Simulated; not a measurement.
# CaNi2Ge2, a composed functional: a self-consistent calculation at fixed positions

Program: an electronic-structure code (development build), plane waves with its own PAW datasets. The cell is a known structure type with other elements put in, then strained and with its atoms displaced. It was generated, and needn't be a real material.

## Input

Lengths are in Å, energies in eV and positions fractional. Keys for the starting density, mixing and convergence are left out.

```yaml
crystal:
  lattice:
    - [-0.036339, 4.182708, 0.024442]
    - [4.142211, -0.036339, 0.034126]
    - [2.013607, 2.045016, -4.865102]
  atoms:
    - { symbol: Ca, position: [0.860553, 0.005758, 0.023654] }
    - { symbol: Ni, position: [0.741819, 0.292617, 0.55516] }
    - { symbol: Ni, position: [0.239419, 0.808291, 0.517341] }
    - { symbol: Ge, position: [0.41868, 0.452028, 0.212537] }
    - { symbol: Ge, position: [0.664337, 0.597098, 0.769855] }
kpoints:
  mp_grid: { grid: [3, 3, 3], shift: [0, 0, 0] }
magnetization:
  spin_polarized: false
scf:
  occupations: { method: methfessel_paxton, width: 0.0347 }
hamiltonian:
  pseudopotentials: { kind: paw }
  xc:
    exchange: pbe
    correlation: pbe
    exx: { coeff: 0.403, omega: 0.311 }
basis:
  ecutwfc: 420
```

## Result

The hybrid ran on the mesh above. Its free energy and density were then corrected to a 5×5×4 mesh, by adding the change that a PBE run showed between the two meshes.

- Free energy: -22083.3286 eV per cell, -4416.6657 eV per atom (its zero depends on the PAW datasets)
- Valence electrons: 74
- k-points at the start of the run: 14
- Spin: not polarised

Electrons near each atom are the smooth valence density's integral over a sphere (radii in Å: Ca 1.40, Ni 1.38, Ge 1.40). The spheres may overlap, only waves up to 11 Å⁻¹ are summed, and the values aren't ionic charges.

| Atom | Electrons |
|---|---|
| Ca 1 | 8.64 |
| Ni 2 | 17.97 |
| Ni 3 | 17.69 |
| Ge 4 | 13.26 |
| Ge 5 | 13.76 |

Long-wave Fourier components of the smooth valence density, as its integral over the cell times exp(-iG·r), in electrons:

| h k l | d, Å | Re | Im |
|---|---|---|---|
| 0 0 1 | 4.894 | -19.4 | 6.35 |
| 1 0 0 | 3.862 | -10.7 | 9.29 |
| 0 1 0 | 3.837 | -11.3 | 2.31 |
| 1 0 1 | 3.829 | -16.3 | 8.81 |
| 0 1 1 | 3.792 | -4.45 | -1.05 |
| 1 -1 0 | 2.969 | -3.81 | -7.65 |
| 1 1 1 | 2.917 | -2.15 | 9.51 |
| 1 0 -1 | 2.587 | 14.5 | 1.91 |
| 0 1 -1 | 2.583 | 5.21 | -0.02 |
| 1 0 2 | 2.558 | 17.0 | -0.85 |
| 0 1 2 | 2.542 | 13.0 | 1.29 |
| 1 -1 1 | 2.542 | 36.2 | 6.55 |
| 1 -1 -1 | 2.534 | 20.5 | 18.8 |
| 1 1 0 | 2.528 | 32.7 | -5.26 |

This state isn't known to be the ground state.
